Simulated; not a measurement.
# Mn2Se2, PBE: a self-consistent calculation at fixed positions

Program: an electronic-structure code (development build), plane waves with its own PAW datasets. The cell is a known structure type with other elements put in, at an estimated volume. It was generated, and needn't be a real material.

## Input

Lengths are in Å, energies in eV and positions fractional. Keys for the starting density, mixing and convergence are left out.

```yaml
crystal:
  lattice:
    - [1.974568, 3.420052, 0.0]
    - [-1.974568, 3.420052, 0.0]
    - [0.0, 0.0, 6.445034]
  atoms:
    - { symbol: Mn, position: [0.66667, 0.66666, 0.0], spin: 2.7, spin_axis: [0.0, 0.0, 1.0] }
    - { symbol: Mn, position: [0.33334, 0.33333, 0.5], spin: 2.7, spin_axis: [0.86603, 0.0, -0.5] }
    - { symbol: Se, position: [0.66667, 0.66666, 0.375] }
    - { symbol: Se, position: [0.33334, 0.33333, 0.875] }
kpoints:
  mp_grid: { grid: [5, 5, 3], shift: [0.0, 0.0, 0.0] }
magnetization:
  noncollinear: true
  spin_orbit: false
scf:
  occupations: { method: fermi_dirac }
hamiltonian:
  pseudopotentials: { kind: paw }
  xc: pbe
basis:
  ecutwfc: 420
```

## Result

The moments were held by a constraint that the input above leaves out: spin_locking {"lock_directions": true}.

- Free energy: -18737.0351 eV per cell, -4684.2588 eV per atom (its zero depends on the PAW datasets)
- Energy extrapolated to zero smearing: -18737.0121 eV per cell
- Valence electrons: 62
- k-points at the start of the run: 10
- Spin: spinor wavefunctions
- Total spin moment of the cell: about (4.0, 0.0, 2.3) μB

Electrons near each atom are the smooth valence density's integral over a sphere (radii in Å: Mn 1.40, Se 1.40). The spheres may overlap, only waves up to 11 Å⁻¹ are summed, and the values aren't ionic charges. The spin moments are the program's own, under a smooth weight round each atom that overlaps its neighbours', so an atom can show some of a neighbour's spin and they needn't add up to the total.

| Atom | Electrons | Spin moment (x, y, z), μB |
|---|---|---|
| Mn 1 | 14.32 | 0.01, 0.00, 3.76 |
| Mn 2 | 14.32 | 3.27, 0.00, -1.87 |
| Se 3 | 15.33 | 0.13, 0.00, -0.03 |
| Se 4 | 15.33 | 0.04, 0.00, 0.13 |

Long-wave Fourier components of the smooth valence density, as its integral over the cell times exp(-iG·r), in electrons:

| h k l | d, Å | Re | Im |
|---|---|---|---|
| 0 1 0 | 3.420 | -22.9 | 0.00 |
| 1 0 0 | 3.420 | -22.9 | 0.00 |
| 1 1 0 | 3.420 | -22.9 | 0.00 |
| 0 0 2 | 3.223 | 21.5 | 22.8 |
| 0 1 1 | 3.021 | 13.4 | 4.55 |
| 0 1 -1 | 3.021 | -13.4 | 4.55 |
| 1 0 1 | 3.021 | 13.4 | 4.55 |
| 1 0 -1 | 3.021 | -13.4 | 4.55 |
| 1 1 1 | 3.021 | -13.4 | -4.55 |
| 1 1 -1 | 3.021 | 13.4 | -4.55 |
| 1 0 2 | 2.345 | -8.75 | -9.02 |
| 1 0 -2 | 2.345 | -8.75 | 9.02 |
| 0 1 2 | 2.345 | -8.75 | -9.02 |
| 0 1 -2 | 2.345 | -8.75 | 9.02 |
